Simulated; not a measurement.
# V2As2, PBE +U: a self-consistent calculation at fixed positions

Program: an electronic-structure code (development build), plane waves with its own PAW datasets. The cell is a known structure type with other elements put in, at an estimated volume. It was generated, and needn't be a real material.

## Input

Lengths are in Å, energies in eV and positions fractional. Keys for the starting density, mixing and convergence are left out.

```yaml
crystal:
  lattice:
    - [5.34268183, 2.67134092, 2.67134092]
    - [2.67134092, 5.34268183, 2.67134092]
    - [2.67134092, 2.67134092, 5.34268183]
  atoms:
    - { symbol: V, position: [0.0, 0.0, 0.0], spin: 2.0 }
    - { symbol: V, position: [0.5, 0.5, 0.5], spin: -2.0 }
    - { symbol: As, position: [0.25, 0.25, 0.25] }
    - { symbol: As, position: [0.75, 0.75, 0.75] }
kpoints:
  mp_grid: { grid: [6, 6, 6], shift: [0.5, 0.5, 0.5] }
magnetization:
  spin_polarized: true
scf:
  occupations: { method: fermi_dirac }
hamiltonian:
  pseudopotentials: { kind: paw }
  xc: pbe
  hubbard:
    projectors: all-electron-ortho-atomic
    sites: [{ species: V, l: d, u_eff: 3.94 }]
basis:
  ecutwfc: 420
```

## Result

- Free energy: -15532.2506 eV per cell, -3883.0627 eV per atom (its zero depends on the PAW datasets)
- Energy extrapolated to zero smearing: -15532.2223 eV per cell
- Valence electrons: 56
- k-points at the start of the run: 108 (the crystal's symmetry wasn't imposed)
- Spin: collinear
- Total spin moment of the cell: about 0.7 μB

Electrons near each atom are the smooth valence density's integral over a sphere (radii in Å: V 1.40, As 1.40). The spheres may overlap, only waves up to 11 Å⁻¹ are summed, and the values aren't ionic charges. The spin moments are the program's own, from other spheres that don't overlap.

| Atom | Electrons | Spin moment, μB |
|---|---|---|
| V 1 | 11.94 | 2.65 |
| V 2 | 11.86 | -2.28 |
| As 3 | 14.21 | 0.07 |
| As 4 | 14.21 | 0.07 |

Long-wave Fourier components of the smooth valence density, as the integral over the cell of the density times exp(-iG·r), in electrons:

| h k l | d, Å | Re | Im |
|---|---|---|---|
| 1 1 1 | 6.169 | 0.04 | 0.00 |
| 0 1 0 | 3.222 | 0.04 | 0.00 |
| 1 0 0 | 3.222 | 0.04 | 0.00 |
| 0 0 1 | 3.222 | 0.04 | 0.00 |
| 2 2 2 | 3.085 | -3.59 | 0.00 |
| 0 1 1 | 3.085 | -3.55 | 0.00 |
| 1 0 1 | 3.085 | -3.60 | 0.00 |
| 1 1 0 | 3.085 | -3.60 | 0.00 |
| 1 1 2 | 2.671 | 33.7 | 0.00 |
| 1 2 1 | 2.671 | 33.7 | 0.00 |
| 2 1 1 | 2.671 | 33.6 | 0.00 |
| 2 1 2 | 2.451 | 0.13 | 0.00 |
| 2 2 1 | 2.451 | 0.13 | 0.00 |
| 3 3 3 | 2.056 | 0.15 | 0.00 |

This state isn't known to be the ground state.
